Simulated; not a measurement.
# RbAlF4, a composed functional: a self-consistent calculation at fixed positions

Program: an electronic-structure code (development build), plane waves with its own PAW datasets. The cell is a slab in vacuum. It was generated, and needn't be a real material.

## Input

Lengths are in Å, energies in eV and positions fractional. Keys for the starting density, mixing and convergence are left out.

```yaml
crystal:
  lattice:
    - [3.555684, 0.0, 0.0]
    - [-0.021065, 3.548762, 0.0]
    - [0.0, 0.0, 16.262064]
  atoms:
    - { symbol: Rb, position: [0.504839, 0.497977, 0.238054] }
    - { symbol: Al, position: [0.978944, 0.023929, 0.037948] }
    - { symbol: F, position: [0.462912, 0.96433, 0.06321] }
    - { symbol: F, position: [0.980783, 0.503682, 0.047708] }
    - { symbol: F, position: [0.980603, 0.979697, 0.146581] }
    - { symbol: F, position: [0.980455, 0.970349, 0.336971] }
kpoints:
  mp_grid: { grid: [5, 5, 1], shift: [0.0, 0.5, 0.0] }
magnetization:
  spin_polarized: false
scf:
  occupations: { method: fermi_dirac }
  lower_state_search: "off"
hamiltonian:
  pseudopotentials: { kind: paw }
  xc: { exchange: b88, correlation: pbe }
basis:
  ecutwfc: 420
```

## Result

- Free energy: -7062.8959 eV per cell, -1177.1493 eV per atom (its zero depends on the PAW datasets)
- Energy extrapolated to zero smearing: -7062.8212 eV per cell
- Valence electrons: 40
- k-points at the start of the run: 13
- Spin: not polarised

Electrons near each atom are the smooth valence density's integral over a sphere (radii in Å: Rb 1.40, Al 1.40, F 0.96). The spheres may overlap, only waves up to 11 Å⁻¹ are summed, and the values aren't ionic charges.

| Atom | Electrons |
|---|---|
| Rb 1 | 7.47 |
| Al 2 | 4.27 |
| F 3 | 6.80 |
| F 4 | 6.83 |
| F 5 | 6.80 |
| F 6 | 6.54 |

Long-wave Fourier components of the smooth valence density, as its integral over the cell times exp(-iG·r), in electrons:

| h k l | d, Å | Re | Im |
|---|---|---|---|
| 0 0 1 | 16.262 | 16.8 | -25.6 |
| 0 0 2 | 8.131 | -0.42 | -11.4 |
| 0 0 3 | 5.421 | 6.50 | -8.66 |
| 0 0 4 | 4.066 | -0.90 | -12.9 |
| 1 0 0 | 3.556 | 7.58 | 1.04 |
| 0 1 0 | 3.549 | 7.25 | 3.14 |
| 1 0 1 | 3.474 | 2.06 | -4.90 |
| 1 0 -1 | 3.474 | -0.04 | 4.04 |
| 0 1 1 | 3.467 | 2.39 | -4.28 |
| 0 1 -1 | 3.467 | -1.57 | 6.50 |
| 1 0 2 | 3.258 | 1.16 | -0.24 |
| 1 0 -2 | 3.258 | 2.04 | -1.69 |
| 0 1 2 | 3.252 | 0.70 | -0.55 |
| 0 1 -2 | 3.252 | -0.65 | 1.15 |

This state isn't known to be the ground state.
